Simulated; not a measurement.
# La2Fe2P2O2, PBEsol with spin-orbit coupling: a self-consistent calculation at fixed positions

Program: an electronic-structure code (development build), plane waves with its own PAW datasets. The cell is a known structure type with other elements put in, then strained and with its atoms displaced. It was generated, and needn't be a real material.

## Input

Lengths are in Å, energies in eV and positions fractional. Keys for the starting density, mixing and convergence are left out.

```yaml
crystal:
  lattice:
    - [4.093444, -0.060856, 0.006606]
    - [-0.060856, 4.130007, -0.207058]
    - [0.01431, -0.448506, 8.609713]
  atoms:
    - { symbol: La, position: [0.27694, 0.266102, 0.138468] }
    - { symbol: La, position: [0.758522, 0.736872, 0.849024] }
    - { symbol: Fe, position: [0.704648, 0.238928, 0.490624], spin: 4, spin_axis: [0.00166, -0.05202, 0.99864] }
    - { symbol: Fe, position: [0.252533, 0.774486, 0.494173], spin: 4, spin_axis: [0.00166, -0.05202, 0.99864] }
    - { symbol: P, position: [0.23717, 0.216961, 0.662795] }
    - { symbol: P, position: [0.761064, 0.725975, 0.347105] }
    - { symbol: O, position: [0.779547, 0.243879, 0.002162] }
    - { symbol: O, position: [0.236925, 0.765431, 0.996642] }
kpoints:
  mp_grid: { grid: [5, 5, 2], shift: [0.5, 0.5, 0.0] }
magnetization:
  noncollinear: true
  spin_orbit: true
scf:
  occupations: { method: fermi_dirac, width: 0.0232 }
hamiltonian:
  pseudopotentials: { kind: paw_fr }
  xc: pbesol
total_charge: -2
basis:
  ecutwfc: 420
```

## Result

- Free energy: -23818.9234 eV per cell, -2977.3654 eV per atom (its zero depends on the PAW datasets)
- Energy extrapolated to zero smearing: -23818.9189 eV per cell
- Valence electrons: 78
- k-points at the start of the run: 50
- Spin: spinor wavefunctions
- Total spin moment of the cell: about (-3.4, 3.6, 0.0) μB

Electrons near each atom are the smooth valence density's integral over a sphere (radii in Å: La 1.40, Fe 1.40, P 1.39, O 0.95). The spheres may overlap, only waves up to 11 Å⁻¹ are summed, and the values aren't ionic charges. The spin moments are the program's own, under a smooth weight round each atom that overlaps its neighbours', so an atom can show some of a neighbour's spin and they needn't add up to the total.

| Atom | Electrons | Spin moment (x, y, z), μB |
|---|---|---|
| La 1 | 8.43 | -0.01, 0.01, 0.00 |
| La 2 | 8.39 | -0.01, 0.01, 0.00 |
| Fe 3 | 15.70 | -1.57, 1.65, -0.03 |
| Fe 4 | 15.83 | -1.49, 1.54, -0.01 |
| P 5 | 4.74 | -0.06, 0.07, 0.00 |
| P 6 | 4.79 | -0.05, 0.05, 0.00 |
| O 7 | 5.72 | -0.01, 0.01, 0.00 |
| O 8 | 5.72 | -0.01, 0.01, 0.00 |

Long-wave Fourier components of the smooth valence density, as its integral over the cell times exp(-iG·r), in electrons:

| h k l | d, Å | Re | Im |
|---|---|---|---|
| 0 0 1 | 8.576 | -12.1 | -0.81 |
| 0 0 2 | 4.288 | 31.5 | 2.54 |
| 0 1 0 | 4.112 | 2.66 | -0.12 |
| 1 0 0 | 4.092 | -2.81 | -0.55 |
| 0 1 -1 | 3.865 | 2.01 | -1.23 |
| 1 0 1 | 3.695 | 0.79 | 1.25 |
| 1 0 -1 | 3.692 | 8.22 | -1.17 |
| 0 1 1 | 3.569 | -7.32 | 0.31 |
| 0 1 -2 | 3.132 | 15.1 | -0.24 |
| 1 0 2 | 2.962 | -13.1 | -0.55 |
| 1 0 -2 | 2.959 | 8.60 | -1.44 |
| 1 -1 0 | 2.944 | -19.9 | -5.24 |
| 1 1 0 | 2.859 | 19.6 | 1.55 |
| 0 0 3 | 2.859 | -16.8 | -4.18 |

This state isn't known to be the ground state.
